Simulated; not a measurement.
# Pt3S4Sr2, r2SCAN: a self-consistent calculation at fixed positions

Program: an electronic-structure code (development build), plane waves with its own PAW datasets. The cell is a known structure type with other elements put in, then strained and with its atoms displaced. It was generated, and needn't be a real material.

## Input

Lengths are in Å, energies in eV and positions fractional. Keys for the starting density, mixing and convergence are left out.

```yaml
crystal:
  lattice:
    - [-5.332832, 0.000843, 3.089989]
    - [5.357392, -0.025714, 3.13173]
    - [-0.004349, 6.572257, 3.084394]
  atoms:
    - { symbol: Pt, position: [0.993685, 0.003968, 0.996004] }
    - { symbol: S, position: [0.701095, 0.035268, 0.248438] }
    - { symbol: S, position: [0.281389, 0.938689, 0.761103] }
    - { symbol: S, position: [0.95512, 0.269236, 0.774318] }
    - { symbol: S, position: [0.028109, 0.728893, 0.239198] }
    - { symbol: Pt, position: [0.007284, 0.507451, 0.012407] }
    - { symbol: Pt, position: [0.513718, 0.020226, 0.980716] }
    - { symbol: Sr, position: [0.653494, 0.653496, 0.680074] }
    - { symbol: Sr, position: [0.321526, 0.321963, 0.321853] }
kpoints:
  mp_grid: { grid: [4, 4, 3], shift: [0.0, 0.0, 0.0] }
magnetization:
  spin_polarized: false
scf:
  occupations: { method: fermi_dirac }
  lower_state_search: "off"
hamiltonian:
  pseudopotentials: { kind: paw }
  xc: r2scan
basis:
  ecutwfc: 500
```

## Result

- Free energy: -48350.8079 eV per cell, -5372.3120 eV per atom (its zero depends on the PAW datasets)
- Energy extrapolated to zero smearing: -48350.7267 eV per cell
- Valence electrons: 98
- k-points at the start of the run: 26
- Spin: not polarised

Electrons near each atom are the smooth valence density's integral over a sphere (radii in Å: Pt 1.40, S 1.32, Sr 1.40). The spheres may overlap, only waves up to 11 Å⁻¹ are summed, and the values aren't ionic charges.

| Atom | Electrons |
|---|---|
| Pt 1 | 17.34 |
| S 2 | 5.42 |
| S 3 | 5.53 |
| S 4 | 5.71 |
| S 5 | 5.53 |
| Pt 6 | 17.14 |
| Pt 7 | 17.18 |
| Sr 8 | 7.91 |
| Sr 9 | 7.90 |

Long-wave Fourier components of the smooth valence density, as its integral over the cell times exp(-iG·r), in electrons:

| h k l | d, Å | Re | Im |
|---|---|---|---|
| 0 0 1 | 6.585 | 42.6 | 1.05 |
| 1 -1 0 | 5.345 | -8.93 | 0.33 |
| 0 1 0 | 5.009 | 15.1 | -1.41 |
| 0 1 1 | 4.976 | 13.5 | 0.73 |
| 1 0 0 | 4.971 | 14.3 | 0.98 |
| 1 0 1 | 4.956 | 14.3 | -1.80 |
| 1 -1 1 | 4.160 | -19.9 | -0.30 |
| 1 -1 -1 | 4.140 | -18.6 | 1.11 |
| 0 1 -1 | 3.421 | 17.7 | -3.21 |
| 1 0 -1 | 3.403 | 18.5 | 3.61 |
| 0 1 2 | 3.389 | 18.3 | 4.50 |
| 1 0 2 | 3.389 | 17.7 | -2.36 |
| 0 0 2 | 3.292 | 16.6 | 2.61 |
| 1 1 1 | 3.111 | 9.08 | 5.54 |

This state isn't known to be the ground state.
